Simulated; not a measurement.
# Mo, a composed functional: a self-consistent calculation at fixed positions

Program: an electronic-structure code (development build), plane waves with its own PAW datasets. The cell is a known structure type with other elements put in, then strained and with its atoms displaced. It was generated, and needn't be a real material.

## Input

Lengths are in Å, energies in eV and positions fractional. Keys for the starting density, mixing and convergence are left out.

```yaml
crystal:
  lattice:
    - [0.014091, 1.993209, 1.951084]
    - [1.981326, -0.000142, 1.965317]
    - [1.965778, 1.991895, 0.015406]
  atoms:
    - { symbol: Mo, position: [0.972217, 0.969371, 0.002403] }
kpoints:
  mp_grid: { grid: [8, 8, 8], shift: [0.0, 0.0, 0.0] }
magnetization:
  spin_polarized: false
scf:
  occupations: { method: fermi_dirac, width: 0.1447 }
  lower_state_search: "off"
hamiltonian:
  pseudopotentials: { kind: paw }
  xc: { exchange: r2scan, correlation: pbesol }
basis:
  ecutwfc: 500
```

## Result

- Free energy: -4974.2626 eV per cell, -4974.2626 eV per atom (its zero depends on the PAW datasets)
- Energy extrapolated to zero smearing: -4974.2181 eV per cell
- Valence electrons: 14
- k-points at the start of the run: 260
- Spin: not polarised

Electrons near each atom are the smooth valence density's integral over a sphere (radii in Å: Mo 1.40). The spheres may overlap, only waves up to 11 Å⁻¹ are summed, and the values aren't ionic charges.

| Atom | Electrons |
|---|---|
| Mo 1 | 12.94 |

Long-wave Fourier components of the smooth valence density, as its integral over the cell times exp(-iG·r), in electrons:

| h k l | d, Å | Re | Im |
|---|---|---|---|
| 0 1 0 | 2.286 | 5.33 | 1.04 |
| 1 1 1 | 2.286 | 5.10 | 1.87 |
| 1 0 0 | 2.264 | 5.26 | 0.93 |
| 0 0 1 | 2.262 | 5.34 | -0.08 |
| 1 0 1 | 1.993 | 4.22 | 0.68 |
| 0 1 1 | 1.966 | 4.09 | 0.73 |
| 1 1 0 | 1.950 | 3.81 | 1.47 |
| 1 -1 0 | 1.400 | 1.79 | -0.03 |
| 1 1 2 | 1.399 | 1.69 | 0.59 |
| 1 2 1 | 1.395 | 1.53 | 0.93 |
| 2 1 1 | 1.394 | 1.53 | 0.89 |
| 0 1 -1 | 1.393 | 1.73 | 0.36 |
| 1 0 -1 | 1.374 | 1.67 | 0.32 |
| 1 -1 1 | 1.200 | 0.85 | -0.03 |

This state isn't known to be the ground state.
